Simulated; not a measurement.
# BiNaF6, PBEsol: a self-consistent calculation at fixed positions

Program: an electronic-structure code (development build), plane waves with its own PAW datasets. The cell is strained, with displaced atoms. It was generated, and needn't be a real material.

## Input

Lengths are in Å, energies in eV and positions fractional. Keys for the starting density, mixing and convergence are left out.

```yaml
crystal:
  lattice:
    - [5.407724, 0.028545, 0.059328]
    - [-2.679141, 4.611009, -0.075958]
    - [0.038348, -3.132919, 4.950224]
  atoms:
    - { symbol: Bi, position: [0.975106, 0.984096, 0.974952] }
    - { symbol: Na, position: [0.48828, 0.035945, 0.526481] }
    - { symbol: F, position: [0.365055, 0.222336, 0.278906] }
    - { symbol: F, position: [0.015512, 0.412613, 0.207348] }
    - { symbol: F, position: [0.770518, 0.758485, 0.161783] }
    - { symbol: F, position: [0.62014, 0.825309, 0.731624] }
    - { symbol: F, position: [0.01086, 0.590762, 0.717673] }
    - { symbol: F, position: [0.150713, 0.081183, 0.754133] }
kpoints:
  mp_grid: { grid: [4, 5, 4], shift: [0.0, 0.5, 0.0] }
magnetization:
  spin_polarized: false
scf:
  occupations: { method: fermi_dirac, width: 0.0265 }
  lower_state_search: "off"
hamiltonian:
  pseudopotentials: { kind: paw }
  xc: pbesol
basis:
  ecutwfc: 420
```

## Result

- Free energy: -18518.6362 eV per cell, -2314.8295 eV per atom (its zero depends on the PAW datasets)
- Energy extrapolated to zero smearing: -18518.6362 eV per cell
- Valence electrons: 66
- k-points at the start of the run: 42
- Spin: not polarised

Electrons near each atom are the smooth valence density's integral over a sphere (radii in Å: Bi 1.40, Na 1.40, F 0.96). The spheres may overlap, only waves up to 11 Å⁻¹ are summed, and the values aren't ionic charges.

| Atom | Electrons |
|---|---|
| Bi 1 | 14.14 |
| Na 2 | 8.22 |
| F 3 | 6.66 |
| F 4 | 6.73 |
| F 5 | 6.69 |
| F 6 | 6.74 |
| F 7 | 6.69 |
| F 8 | 6.92 |

Long-wave Fourier components of the smooth valence density, as the integral over the cell of the density times exp(-iG·r), in electrons:

| h k l | d, Å | Re | Im |
|---|---|---|---|
| 0 0 1 | 4.918 | 5.34 | 4.10 |
| 1 0 0 | 4.481 | 11.2 | 0.73 |
| 0 1 -1 | 4.438 | 12.2 | -4.94 |
| 1 -1 0 | 4.394 | 10.3 | -2.90 |
| 1 -1 1 | 3.984 | 17.0 | 2.15 |
| 1 0 -1 | 3.942 | 17.6 | 2.46 |
| 0 1 0 | 3.883 | 15.7 | 1.95 |
| 0 1 -2 | 2.912 | 6.25 | -4.48 |
| 1 0 1 | 2.912 | 16.7 | 6.93 |
| 1 -1 -1 | 2.848 | 16.7 | 5.43 |
| 2 -1 0 | 2.703 | -3.27 | 2.66 |
| 1 1 -1 | 2.691 | 6.52 | -5.12 |
| 1 -2 1 | 2.666 | -0.81 | 3.93 |
| 1 -1 2 | 2.524 | -0.92 | 3.73 |

This state isn't known to be the ground state.
